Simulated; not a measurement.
# Cr2F6, PBE: a self-consistent calculation at fixed positions

Program: an electronic-structure code (development build), plane waves with its own PAW datasets. The cell matches entry 2102659 of the Crystallography Open Database, at 0.974 times its volume per atom.

## Input

Lengths are in Å, energies in eV and positions fractional. Keys for the starting density, mixing and convergence are left out.

```yaml
crystal:
  lattice:
    - [4.585407, 0.0, 0.0]
    - [-2.292704, 3.971083, 0.0]
    - [0.0, -2.647385, 4.348699]
  atoms:
    - { symbol: Cr, position: [0.0, 0.0, 0.0] }
    - { symbol: Cr, position: [0.5, 0.0, 0.5] }
    - { symbol: F, position: [0.909, 0.5, 0.75] }
    - { symbol: F, position: [0.25, 0.159, 0.75] }
    - { symbol: F, position: [0.591, 0.841, 0.75] }
    - { symbol: F, position: [0.091, 0.5, 0.25] }
    - { symbol: F, position: [0.75, 0.841, 0.25] }
    - { symbol: F, position: [0.409, 0.159, 0.25] }
kpoints:
  mp_grid: { grid: [5, 5, 4], shift: [0.0, 0.0, 0.5] }
magnetization:
  spin_polarized: false
scf:
  occupations: { method: fermi_dirac }
  lower_state_search: "off"
hamiltonian:
  pseudopotentials: { kind: paw }
  xc: pbe
basis:
  ecutwfc: 420
```

## Result

- Free energy: -11606.4649 eV per cell, -1450.8081 eV per atom (its zero depends on the PAW datasets)
- Energy extrapolated to zero smearing: -11606.2718 eV per cell
- Valence electrons: 70
- k-points at the start of the run: 30
- Spin: not polarised

Electrons near each atom are the smooth valence density's integral over a sphere (radii in Å: Cr 1.40, F 0.96). The spheres may overlap, only waves up to 11 Å⁻¹ are summed, and the values aren't ionic charges.

| Atom | Electrons |
|---|---|
| Cr 1 | 14.90 |
| Cr 2 | 14.90 |
| F 3 | 6.78 |
| F 4 | 6.78 |
| F 5 | 6.78 |
| F 6 | 6.78 |
| F 7 | 6.78 |
| F 8 | 6.78 |

Long-wave Fourier components of the smooth valence density, as its integral over the cell times exp(-iG·r), in electrons:

| h k l | d, Å | Re | Im |
|---|---|---|---|
| 1 0 -1 | 3.392 | 20.7 | 0.00 |
| 1 -1 1 | 3.392 | 20.7 | 0.00 |
| 0 1 0 | 3.392 | 20.7 | 0.00 |
| 0 1 -2 | 2.520 | 15.6 | 0.00 |
| 1 0 1 | 2.520 | 15.6 | 0.00 |
| 1 -1 -1 | 2.520 | 15.6 | 0.00 |
| 1 1 -1 | 2.293 | 1.61 | 0.00 |
| 1 -2 1 | 2.293 | 1.61 | 0.00 |
| 2 -1 0 | 2.293 | 1.61 | 0.00 |
| 0 0 2 | 2.174 | -11.5 | 0.00 |
| 1 1 0 | 2.028 | -20.9 | 0.00 |
| 1 1 -2 | 2.028 | 20.9 | 0.00 |
| 1 -2 0 | 2.028 | 20.9 | 0.00 |
| 1 -2 2 | 2.028 | -20.9 | 0.00 |

This state isn't known to be the ground state.
